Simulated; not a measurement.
# Pr4Te4, PBE +U: a self-consistent calculation at fixed positions

Program: an electronic-structure code (development build), plane waves with its own PAW datasets. The cell is a crystal's, with a point defect. It was generated, and needn't be a real material.

## Input

Lengths are in Å, energies in eV and positions fractional. Keys for the starting density, mixing and convergence are left out.

```yaml
crystal:
  lattice:
    - [-3.110053, 3.100144, 6.244542]
    - [3.165811, -3.118213, 6.281456]
    - [3.146385, 3.117631, 0.009422]
  atoms:
    - { symbol: Pr, position: [0.007784, 0.029839, 0.000393] }
    - { symbol: Pr, position: [0.011101, 0.481814, 0.486298] }
    - { symbol: Pr, position: [0.525744, 0.968501, 0.490247] }
    - { symbol: Te, position: [0.488295, 0.517889, 0.976589] }
    - { symbol: Te, position: [0.223585, 0.226424, 0.975427] }
    - { symbol: Pr, position: [0.260315, 0.733112, 0.475075] }
    - { symbol: Te, position: [0.732581, 0.267657, 0.479581] }
    - { symbol: Te, position: [0.75326, 0.754932, 0.014238] }
kpoints:
  mp_grid: { grid: [3, 3, 4], shift: [0.0, 0.5, 0.5] }
magnetization:
  spin_polarized: false
scf:
  occupations: { method: fermi_dirac }
hamiltonian:
  pseudopotentials: { kind: paw }
  xc: pbe
  hubbard:
    projectors: all-electron-ortho-atomic
    sites: [{ species: Pr, l: f, u_eff: 4.31 }]
basis:
  ecutwfc: 420
```

## Result

- Free energy: -55652.7846 eV per cell, -6956.5981 eV per atom (its zero depends on the PAW datasets)
- Energy extrapolated to zero smearing: -55652.6391 eV per cell
- Valence electrons: 116
- k-points at the start of the run: 18
- Spin: not polarised

Electrons near each atom are the smooth valence density's integral over a sphere (radii in Å: Pr 1.40, Te 1.40). The spheres may overlap, only waves up to 11 Å⁻¹ are summed, and the values aren't ionic charges.

| Atom | Electrons |
|---|---|
| Pr 1 | 10.61 |
| Pr 2 | 10.46 |
| Pr 3 | 10.47 |
| Te 4 | 14.19 |
| Te 5 | 14.41 |
| Pr 6 | 10.63 |
| Te 7 | 14.19 |
| Te 8 | 14.27 |

Eigenvalues of the Hubbard occupation matrices (for one spin):

- Pr 1 4f: 0.01 0.01 0.01 0.01 0.02 0.03 0.98
- Pr 2 4f: 0.01 0.01 0.01 0.02 0.02 0.03 0.99
- Pr 3 4f: 0.01 0.01 0.01 0.01 0.02 0.03 0.99
- Pr 6 4f: 0.01 0.01 0.01 0.01 0.01 0.02 0.98

Long-wave Fourier components of the smooth valence density, as its integral over the cell times exp(-iG·r), in electrons:

| h k l | d, Å | Re | Im |
|---|---|---|---|
| 0 1 0 | 7.248 | -3.88 | -2.78 |
| 1 0 0 | 7.191 | -2.92 | 2.95 |
| 1 1 0 | 6.263 | 0.56 | -7.01 |
| 0 0 1 | 4.429 | 7.58 | -1.59 |
| 1 -1 0 | 4.417 | 8.44 | 7.23 |
| 0 1 1 | 3.796 | 2.56 | 2.27 |
| 1 2 0 | 3.787 | -12.6 | -6.98 |
| 1 0 -1 | 3.780 | -3.19 | -4.11 |
| 2 1 0 | 3.763 | -11.6 | -0.70 |
| 1 0 1 | 3.763 | 3.10 | -6.82 |
| 0 1 -1 | 3.763 | -2.04 | 4.25 |
| 0 2 0 | 3.624 | -8.38 | -2.41 |
| 1 1 1 | 3.623 | -6.66 | -5.05 |
| 1 1 -1 | 3.609 | -7.91 | -4.04 |

This state isn't known to be the ground state.
